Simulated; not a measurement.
# O8H2Na4, r2SCAN: a self-consistent calculation at fixed positions

Program: an electronic-structure code (development build), plane waves with its own PAW datasets. The cell is a known structure type with other elements put in, then strained and with its atoms displaced. It was generated, and needn't be a real material.

## Input

Lengths are in Å, energies in eV and positions fractional. Keys for the starting density, mixing and convergence are left out.

```yaml
crystal:
  lattice:
    - [-0.075108, 4.393195, 4.4526]
    - [4.212418, 0.0587, 4.318791]
    - [4.303423, 4.350392, -0.032305]
  atoms:
    - { symbol: O, position: [0.234599, 0.279885, 0.270713] }
    - { symbol: O, position: [0.275696, 0.726974, 0.756081] }
    - { symbol: O, position: [0.255401, 0.268984, 0.714088] }
    - { symbol: O, position: [0.723148, 0.28929, 0.741022] }
    - { symbol: O, position: [0.726639, 0.25034, 0.264056] }
    - { symbol: O, position: [0.718759, 0.752497, 0.727422] }
    - { symbol: O, position: [0.274921, 0.703529, 0.268042] }
    - { symbol: O, position: [0.738092, 0.713045, 0.275486] }
    - { symbol: H, position: [0.354265, 0.365108, 0.403671] }
    - { symbol: H, position: [0.635658, 0.598448, 0.634496] }
    - { symbol: Na, position: [0.003458, 0.029091, 0.983923] }
    - { symbol: Na, position: [0.479408, 0.990317, 0.998327] }
    - { symbol: Na, position: [0.004624, 0.987739, 0.500039] }
    - { symbol: Na, position: [0.024875, 0.496892, 0.98167] }
kpoints:
  mp_grid: { grid: [4, 4, 4], shift: [0.5, 0.5, 0.5] }
magnetization:
  spin_polarized: false
scf:
  occupations: { method: fermi_dirac }
  lower_state_search: "off"
hamiltonian:
  pseudopotentials: { kind: paw }
  xc: r2scan
basis:
  ecutwfc: 500
```

## Result

- Free energy: -10505.6940 eV per cell, -750.4067 eV per atom (its zero depends on the PAW datasets)
- Energy extrapolated to zero smearing: -10505.2203 eV per cell
- Valence electrons: 86
- k-points at the start of the run: 32
- Spin: not polarised

Electrons near each atom are the smooth valence density's integral over a sphere (radii in Å: O 0.95, H 0.66, Na 1.40). The spheres may overlap, only waves up to 11 Å⁻¹ are summed, and the values aren't ionic charges.

| Atom | Electrons |
|---|---|
| O 1 | 5.28 |
| O 2 | 5.29 |
| O 3 | 5.35 |
| O 4 | 5.30 |
| O 5 | 5.26 |
| O 6 | 5.28 |
| O 7 | 5.29 |
| O 8 | 5.24 |
| H 9 | 0.38 |
| H 10 | 0.39 |
| Na 11 | 8.60 |
| Na 12 | 8.63 |
| Na 13 | 8.60 |
| Na 14 | 8.74 |

Long-wave Fourier components of the smooth valence density, as its integral over the cell times exp(-iG·r), in electrons:

| h k l | d, Å | Re | Im |
|---|---|---|---|
| 1 0 0 | 5.114 | 10.1 | -2.78 |
| 0 0 1 | 5.049 | 9.67 | 1.91 |
| 1 1 1 | 4.998 | -11.1 | -2.46 |
| 0 1 0 | 4.909 | 7.80 | -0.78 |
| 1 1 0 | 4.399 | 0.26 | -1.86 |
| 1 0 1 | 4.341 | 0.41 | -2.06 |
| 0 1 1 | 4.293 | 0.32 | 0.10 |
| 1 0 -1 | 3.133 | 0.92 | -1.93 |
| 2 1 1 | 3.127 | -1.88 | 2.78 |
| 1 1 2 | 3.059 | -1.61 | 0.87 |
| 0 1 -1 | 3.054 | 1.60 | -1.57 |
| 1 -1 0 | 3.046 | 1.56 | 3.68 |
| 1 2 1 | 3.015 | -1.48 | -6.89 |
| 2 1 0 | 2.688 | 14.5 | 3.04 |

This state isn't known to be the ground state.
